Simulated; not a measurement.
# O9H3Ca2Na2, r2SCAN: a self-consistent calculation at fixed positions

Program: an electronic-structure code (development build), plane waves with its own PAW datasets. The cell is a known structure type with other elements put in, then strained and with its atoms displaced. It was generated, and needn't be a real material.

## Input

Lengths are in Å, energies in eV and positions fractional. Keys for the starting density, mixing and convergence are left out.

```yaml
crystal:
  lattice:
    - [-4.988262, -0.02895, -0.025184]
    - [-0.014172, -5.627507, 3.621964]
    - [0.050272, 5.565365, 3.525461]
  atoms:
    - { symbol: O, position: [0.497635, 0.859585, 0.265635] }
    - { symbol: O, position: [0.480837, 0.285463, 0.882372] }
    - { symbol: O, position: [0.2622, 0.887431, 0.555332] }
    - { symbol: O, position: [0.731297, 0.552577, 0.879336] }
    - { symbol: O, position: [0.732318, 0.85906, 0.550926] }
    - { symbol: O, position: [0.290252, 0.581667, 0.892281] }
    - { symbol: H, position: [0.52703, 0.885818, 0.465124] }
    - { symbol: H, position: [0.485255, 0.483625, 0.884875] }
    - { symbol: O, position: [0.004774, 0.053348, 0.03782] }
    - { symbol: O, position: [0.97331, 0.220911, 0.426149] }
    - { symbol: O, position: [0.983234, 0.419549, 0.201625] }
    - { symbol: H, position: [0.011153, 0.245616, 0.232114] }
    - { symbol: Ca, position: [0.01764, 0.217371, 0.78788] }
    - { symbol: Ca, position: [0.973958, 0.806814, 0.242011] }
    - { symbol: Na, position: [0.505874, 0.906944, 0.933229] }
    - { symbol: Na, position: [0.980603, 0.610303, 0.613386] }
kpoints:
  mp_grid: { grid: [4, 3, 3], shift: [0.5, 0.5, 0.5] }
magnetization:
  spin_polarized: false
scf:
  occupations: { method: gaussian, width: 0.0154 }
  lower_state_search: "off"
hamiltonian:
  pseudopotentials: { kind: paw }
  xc: r2scan
basis:
  ecutwfc: 500
```

## Result

- Free energy: -11769.0295 eV per cell, -735.5643 eV per atom (its zero depends on the PAW datasets)
- Energy extrapolated to zero smearing: -11769.0276 eV per cell
- Valence electrons: 95
- k-points at the start of the run: 18
- Spin: not polarised

Electrons near each atom are the smooth valence density's integral over a sphere (radii in Å: O 0.95, H 0.66, Ca 1.40, Na 1.40). The spheres may overlap, only waves up to 11 Å⁻¹ are summed, and the values aren't ionic charges.

| Atom | Electrons |
|---|---|
| O 1 | 5.44 |
| O 2 | 5.38 |
| O 3 | 5.41 |
| O 4 | 5.44 |
| O 5 | 5.54 |
| O 6 | 5.50 |
| H 7 | 0.79 |
| H 8 | 0.86 |
| O 9 | 5.44 |
| O 10 | 5.44 |
| O 11 | 5.45 |
| H 12 | 0.70 |
| Ca 13 | 8.49 |
| Ca 14 | 8.51 |
| Na 15 | 8.30 |
| Na 16 | 8.42 |

Long-wave Fourier components of the smooth valence density, as its integral over the cell times exp(-iG·r), in electrons:

| h k l | d, Å | Re | Im |
|---|---|---|---|
| 0 1 0 | 6.071 | 6.23 | 10.2 |
| 0 0 1 | 5.976 | 6.95 | 7.83 |
| 0 1 -1 | 5.596 | -9.65 | 0.51 |
| 1 0 0 | 4.988 | 16.7 | 2.38 |
| 1 -1 0 | 3.858 | -5.57 | 8.52 |
| 1 0 -1 | 3.857 | -13.8 | 5.08 |
| 1 1 0 | 3.849 | -9.48 | -11.7 |
| 1 0 1 | 3.802 | -9.65 | -9.25 |
| 1 1 -1 | 3.745 | 5.36 | -1.13 |
| 1 -1 1 | 3.702 | 7.12 | 4.37 |
| 0 1 1 | 3.573 | 1.71 | -14.2 |
| 0 2 -1 | 3.331 | -4.98 | -5.59 |
| 0 1 -2 | 3.284 | -1.48 | 5.43 |
| 0 2 0 | 3.036 | -3.09 | 9.34 |

This state isn't known to be the ground state.
